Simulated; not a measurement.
# O6Sr2CoRe, r2SCAN: a self-consistent calculation at fixed positions

Program: an electronic-structure code (development build), plane waves with its own PAW datasets. The cell is a known structure type with other elements put in, at an estimated volume. It was generated, and needn't be a real material.

## Input

Lengths are in Å, energies in eV and positions fractional. Keys for the starting density, mixing and convergence are left out.

```yaml
crystal:
  lattice:
    - [0.0, 3.925561, 3.925561]
    - [3.925561, 0.0, 3.925561]
    - [3.925561, 3.925561, 0.0]
  atoms:
    - { symbol: O, position: [0.75, 0.25, 0.25] }
    - { symbol: O, position: [0.25, 0.75, 0.25] }
    - { symbol: O, position: [0.25, 0.75, 0.75] }
    - { symbol: O, position: [0.75, 0.25, 0.75] }
    - { symbol: O, position: [0.25, 0.25, 0.75] }
    - { symbol: O, position: [0.75, 0.75, 0.25] }
    - { symbol: Sr, position: [0.25, 0.25, 0.25] }
    - { symbol: Sr, position: [0.75, 0.75, 0.75] }
    - { symbol: Co, position: [0.5, 0.5, 0.5] }
    - { symbol: Re, position: [0.0, 0.0, 0.0] }
kpoints:
  mp_grid: { grid: [4, 4, 4], shift: [0.0, 0.0, 0.0] }
magnetization:
  spin_polarized: false
scf:
  occupations: { method: gaussian, width: 0.0659 }
  lower_state_search: "off"
hamiltonian:
  pseudopotentials: { kind: paw }
  xc: r2scan
total_charge: 2
basis:
  ecutwfc: 500
```

## Result

- Free energy: -26564.2684 eV per cell, -2656.4268 eV per atom (its zero depends on the PAW datasets)
- Energy extrapolated to zero smearing: -26564.2684 eV per cell
- Valence electrons: 86
- k-points at the start of the run: 8
- Spin: not polarised

Electrons near each atom are the smooth valence density's integral over a sphere (radii in Å: O 0.95, Sr 1.40, Co 1.39, Re 1.40). The spheres may overlap, only waves up to 11 Å⁻¹ are summed, and the values aren't ionic charges.

| Atom | Electrons |
|---|---|
| O 1 | 5.65 |
| O 2 | 5.65 |
| O 3 | 5.65 |
| O 4 | 5.65 |
| O 5 | 5.65 |
| O 6 | 5.65 |
| Sr 7 | 7.93 |
| Sr 8 | 7.93 |
| Co 9 | 17.05 |
| Re 10 | 13.95 |

Long-wave Fourier components of the smooth valence density, as its integral over the cell times exp(-iG·r), in electrons:

| h k l | d, Å | Re | Im |
|---|---|---|---|
| 0 1 0 | 4.533 | -3.57 | 0.00 |
| 1 0 0 | 4.533 | -3.57 | 0.00 |
| 1 1 1 | 4.533 | -3.57 | 0.00 |
| 0 0 1 | 4.533 | -3.57 | 0.00 |
| 0 1 1 | 3.926 | 21.7 | 0.00 |
| 1 0 1 | 3.926 | 21.7 | 0.00 |
| 1 1 0 | 3.926 | 21.7 | 0.00 |
| 1 1 2 | 2.776 | 19.0 | 0.00 |
| 1 2 1 | 2.776 | 19.0 | 0.00 |
| 1 -1 0 | 2.776 | 19.0 | 0.00 |
| 2 1 1 | 2.776 | 19.0 | 0.00 |
| 0 1 -1 | 2.776 | 19.0 | 0.00 |
| 1 0 -1 | 2.776 | 19.0 | 0.00 |
| 0 2 1 | 2.367 | -4.89 | 0.00 |

This state isn't known to be the ground state.
